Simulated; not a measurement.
# Co3TbHoGa, r2SCAN: a self-consistent calculation at fixed positions

Program: an electronic-structure code (development build), plane waves with its own PAW datasets. The cell is a crystal's, with a point defect. It was generated, and needn't be a real material.

## Input

Lengths are in Å, energies in eV and positions fractional. Keys for the starting density, mixing and convergence are left out.

```yaml
crystal:
  lattice:
    - [4.545353, 7.795922, -0.024938]
    - [-4.57372, 7.8123, 0.036157]
    - [-0.028166, 0.002986, 4.178203]
  atoms:
    - { symbol: Co, position: [0.499114, 0.511872, 0.529622] }
    - { symbol: Co, position: [0.453858, 0.00327, 0.45662] }
    - { symbol: Co, position: [0.029374, 0.473069, 0.480311] }
    - { symbol: Tb, position: [0.951784, 0.03374, 0.992571] }
    - { symbol: Ho, position: [0.359797, 0.299956, 0.015113] }
    - { symbol: Ga, position: [0.683506, 0.640891, 0.907453] }
kpoints:
  mp_grid: { grid: [3, 3, 4], shift: [0.5, 0.5, 0.5] }
magnetization:
  spin_polarized: false
scf:
  occupations: { method: fermi_dirac }
  lower_state_search: standard
hamiltonian:
  pseudopotentials: { kind: paw }
  xc: r2scan
basis:
  ecutwfc: 500
```

## Result

- Free energy: -40447.8832 eV per cell, -6741.3139 eV per atom (its zero depends on the PAW datasets)
- Energy extrapolated to zero smearing: -40447.2259 eV per cell
- Valence electrons: 104
- k-points at the start of the run: 18
- Spin: not polarised

Electrons near each atom are the smooth valence density's integral over a sphere (radii in Å: Co 1.39, Tb 1.40, Ho 1.40, Ga 1.40). The spheres may overlap, only waves up to 11 Å⁻¹ are summed, and the values aren't ionic charges.

| Atom | Electrons |
|---|---|
| Co 1 | 15.86 |
| Co 2 | 15.91 |
| Co 3 | 15.86 |
| Tb 4 | 16.62 |
| Ho 5 | 18.68 |
| Ga 6 | 11.47 |

Long-wave Fourier components of the smooth valence density, as its integral over the cell times exp(-iG·r), in electrons:

| h k l | d, Å | Re | Im |
|---|---|---|---|
| 0 1 0 | 7.886 | -12.9 | -14.5 |
| 1 0 0 | 7.861 | -16.7 | -6.36 |
| 1 1 0 | 7.804 | -14.5 | 1.78 |
| 1 -1 0 | 4.559 | 25.5 | -0.02 |
| 1 2 0 | 4.526 | 26.8 | 5.50 |
| 2 1 0 | 4.512 | 24.1 | 14.7 |
| 0 0 1 | 4.178 | -3.65 | 1.92 |
| 0 2 0 | 3.943 | 39.1 | -4.53 |
| 2 0 0 | 3.930 | 40.4 | 18.4 |
| 2 2 0 | 3.902 | 40.9 | 1.26 |
| 0 1 1 | 3.711 | 10.5 | -16.1 |
| 1 0 -1 | 3.706 | 20.0 | 7.67 |
| 1 1 1 | 3.686 | 19.3 | 17.4 |
| 1 1 -1 | 3.681 | 8.79 | 3.84 |

This state isn't known to be the ground state.
